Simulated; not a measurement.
# Ba2Na2S2, r2SCAN: a self-consistent calculation at fixed positions

Program: an electronic-structure code (development build), plane waves with its own PAW datasets. The cell is disordered. It was generated, and needn't be a real material.

## Input

Lengths are in Å, energies in eV and positions fractional. Keys for the starting density, mixing and convergence are left out.

```yaml
crystal:
  lattice:
    - [6.467847, -0.881166, -0.066667]
    - [0.147015, 4.87151, -1.053825]
    - [-0.309706, 1.190926, 5.161987]
  atoms:
    - { symbol: Ba, position: [0.039628, 0.949397, 0.431073] }
    - { symbol: Ba, position: [0.552257, 0.207475, 0.207541] }
    - { symbol: Na, position: [0.500405, 0.802646, 0.704182] }
    - { symbol: Na, position: [0.835195, 0.417812, 0.741706] }
    - { symbol: S, position: [0.307752, 0.673751, 0.123012] }
    - { symbol: S, position: [0.242234, 0.36826, 0.792984] }
kpoints:
  mp_grid: { grid: [3, 4, 4], shift: [0.0, 0.0, 0.0] }
magnetization:
  spin_polarized: false
scf:
  occupations: { method: tetrahedron }
  lower_state_search: "off"
hamiltonian:
  pseudopotentials: { kind: paw }
  xc: r2scan
basis:
  ecutwfc: 500
```

## Result

- Free energy: -16720.8243 eV per cell, -2786.8041 eV per atom (its zero depends on the PAW datasets)
- Valence electrons: 50
- k-points at the start of the run: 26
- Spin: not polarised

Electrons near each atom are the smooth valence density's integral over a sphere (radii in Å: Ba 1.40, Na 1.40, S 1.32). The spheres may overlap, only waves up to 11 Å⁻¹ are summed, and the values aren't ionic charges.

| Atom | Electrons |
|---|---|
| Ba 1 | 7.42 |
| Ba 2 | 7.45 |
| Na 3 | 8.40 |
| Na 4 | 8.38 |
| S 5 | 5.42 |
| S 6 | 5.39 |

Long-wave Fourier components of the smooth valence density, as its integral over the cell times exp(-iG·r), in electrons:

| h k l | d, Å | Re | Im |
|---|---|---|---|
| 1 0 0 | 6.464 | -5.53 | -2.32 |
| 0 0 1 | 5.281 | -2.34 | 7.54 |
| 0 1 0 | 4.961 | -1.64 | 0.18 |
| 1 0 -1 | 4.300 | -1.20 | -3.22 |
| 1 -1 0 | 4.140 | -7.05 | 1.87 |
| 1 0 1 | 3.908 | -8.90 | -1.81 |
| 1 1 0 | 3.759 | 3.29 | -6.17 |
| 0 1 1 | 3.620 | -7.36 | -10.6 |
| 0 1 -1 | 3.612 | -3.90 | 5.38 |
| 1 -1 -1 | 3.365 | 3.95 | 5.18 |
| 2 0 0 | 3.232 | 4.66 | 3.45 |
| 1 -1 1 | 3.161 | -10.6 | -2.49 |
| 1 1 -1 | 3.145 | -16.2 | 11.8 |
| 1 1 1 | 2.986 | 13.5 | -4.35 |

This state isn't known to be the ground state.
